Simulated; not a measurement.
# Ir2ZnS4Sn, HSE06: a self-consistent calculation at fixed positions

Program: an electronic-structure code (development build), plane waves with its own PAW datasets. The cell is a crystal's, with a point defect. It was generated, and needn't be a real material.

## Input

Lengths are in Å, energies in eV and positions fractional. Keys for the starting density, mixing and convergence are left out.

```yaml
crystal:
  lattice:
    - [0.041252, 5.595909, -0.011296]
    - [5.527044, 0.041252, 0.013301]
    - [2.77087, 2.829858, -5.555257]
  atoms:
    - { symbol: Ir, position: [0.011492, 0.991767, 0.001955] }
    - { symbol: Ir, position: [0.739253, 0.236578, 0.502583] }
    - { symbol: Zn, position: [0.255914, 0.754594, 0.491286] }
    - { symbol: S, position: [0.48798, 0.476555, 0.014973] }
    - { symbol: S, position: [0.372111, 0.88549, 0.760947] }
    - { symbol: S, position: [0.108302, 0.108222, 0.257385] }
    - { symbol: S, position: [0.888113, 0.382289, 0.746038] }
    - { symbol: Sn, position: [0.620471, 0.638801, 0.258584] }
kpoints:
  mp_grid: { grid: [2, 2, 2], shift: [0, 0, 0] }
magnetization:
  spin_polarized: false
scf:
  occupations: { method: methfessel_paxton, width: 0.0201 }
hamiltonian:
  pseudopotentials: { kind: paw }
  xc: hse06
basis:
  ecutwfc: 420
```

## Result

The hybrid ran on the mesh above. Its free energy and density were then corrected to a 4×4×3 mesh, by adding the change that a PBE run showed between the two meshes.

- Free energy: -36827.9565 eV per cell, -4603.4946 eV per atom (its zero depends on the PAW datasets)
- Valence electrons: 84
- k-points at the start of the run: 8
- Spin: not polarised

Electrons near each atom are the smooth valence density's integral over a sphere (radii in Å: Ir 1.40, Zn 1.40, S 1.32, Sn 1.40). The spheres may overlap, only waves up to 11 Å⁻¹ are summed, and the values aren't ionic charges.

| Atom | Electrons |
|---|---|
| Ir 1 | 16.12 |
| Ir 2 | 16.02 |
| Zn 3 | 11.49 |
| S 4 | 5.20 |
| S 5 | 5.47 |
| S 6 | 5.45 |
| S 7 | 5.26 |
| Sn 8 | 12.70 |

Long-wave Fourier components of the smooth valence density, as its integral over the cell times exp(-iG·r), in electrons:

| h k l | d, Å | Re | Im |
|---|---|---|---|
| 0 0 1 | 5.556 | -6.57 | -7.95 |
| 1 0 1 | 5.006 | 15.2 | -0.20 |
| 1 0 0 | 4.989 | 3.73 | 6.81 |
| 0 1 0 | 4.958 | 7.19 | 2.29 |
| 0 1 1 | 4.939 | 15.2 | 7.57 |
| 1 1 1 | 3.962 | -12.1 | -1.74 |
| 1 -1 0 | 3.903 | 0.15 | -0.60 |
| 1 1 0 | 3.226 | 32.2 | -15.5 |
| 1 1 2 | 3.225 | 34.6 | 18.4 |
| 1 -1 1 | 3.203 | 32.8 | -18.8 |
| 1 -1 -1 | 3.184 | 30.6 | 15.0 |
| 1 0 2 | 3.095 | 11.4 | -3.76 |
| 0 1 -1 | 3.084 | 1.50 | -1.70 |
| 1 0 -1 | 3.083 | 5.14 | -7.28 |

This state isn't known to be the ground state.
